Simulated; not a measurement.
# Ag2HgDy3Ge3, LDA: a self-consistent calculation at fixed positions

Program: an electronic-structure code (development build), plane waves with its own PAW datasets. The cell is a crystal's, with a point defect. It was generated, and needn't be a real material.

## Input

Lengths are in Å, energies in eV and positions fractional. Keys for the starting density, mixing and convergence are left out.

```yaml
crystal:
  lattice:
    - [3.535521, 6.211335, -0.056138]
    - [-3.445475, 6.159347, -0.058808]
    - [0.001578, -0.039234, 4.262874]
  atoms:
    - { symbol: Ag, position: [0.318658, 0.346049, 0.508815] }
    - { symbol: Ag, position: [0.632408, 0.710973, 0.503831] }
    - { symbol: Hg, position: [0.014299, 0.97155, 0.994842] }
    - { symbol: Dy, position: [0.605055, 0.404355, 0.971109] }
    - { symbol: Dy, position: [0.443765, 0.985475, 0.038669] }
    - { symbol: Dy, position: [0.031104, 0.576149, 0.050779] }
    - { symbol: Ge, position: [0.22674, 0.757051, 0.501763] }
    - { symbol: Ge, position: [0.743639, 0.00715, 0.533309] }
    - { symbol: Ge, position: [0.978396, 0.232368, 0.525615] }
kpoints:
  mp_grid: { grid: [3, 3, 4], shift: [0.0, 0.5, 0.5] }
magnetization:
  spin_polarized: false
scf:
  occupations: { method: fermi_dirac, width: 0.0434 }
  lower_state_search: "off"
hamiltonian:
  pseudopotentials: { kind: paw }
  xc: lda
basis:
  ecutwfc: 420
```

## Result

- Free energy: -72249.4219 eV per cell, -8027.7135 eV per atom (its zero depends on the PAW datasets)
- Energy extrapolated to zero smearing: -72249.0315 eV per cell
- Valence electrons: 160
- k-points at the start of the run: 18
- Spin: not polarised

Electrons near each atom are the smooth valence density's integral over a sphere (radii in Å: Ag 1.40, Hg 1.40, Dy 1.40, Ge 1.40). The spheres may overlap, only waves up to 11 Å⁻¹ are summed, and the values aren't ionic charges.

| Atom | Electrons |
|---|---|
| Ag 1 | 18.31 |
| Ag 2 | 18.32 |
| Hg 3 | 18.98 |
| Dy 4 | 17.97 |
| Dy 5 | 18.05 |
| Dy 6 | 18.03 |
| Ge 7 | 13.09 |
| Ge 8 | 13.04 |
| Ge 9 | 12.91 |

Long-wave Fourier components of the smooth valence density, as its integral over the cell times exp(-iG·r), in electrons:

| h k l | d, Å | Re | Im |
|---|---|---|---|
| 1 1 0 | 6.184 | 3.05 | 6.09 |
| 1 0 0 | 6.118 | -0.35 | -1.34 |
| 0 1 0 | 6.041 | 5.49 | 4.87 |
| 0 0 1 | 4.262 | -3.91 | 0.24 |
| 2 1 0 | 3.573 | 28.2 | 13.5 |
| 1 1 -1 | 3.540 | 6.41 | -8.22 |
| 1 2 0 | 3.527 | 12.3 | -11.9 |
| 1 0 -1 | 3.511 | 12.6 | 2.67 |
| 0 1 -1 | 3.499 | -2.14 | -0.47 |
| 1 -1 0 | 3.490 | 5.19 | 3.41 |
| 1 0 1 | 3.484 | 1.76 | -0.68 |
| 1 1 1 | 3.479 | 7.28 | 10.7 |
| 0 1 1 | 3.467 | 9.19 | 1.03 |
| 2 2 0 | 3.092 | 16.3 | -3.85 |

This state isn't known to be the ground state.
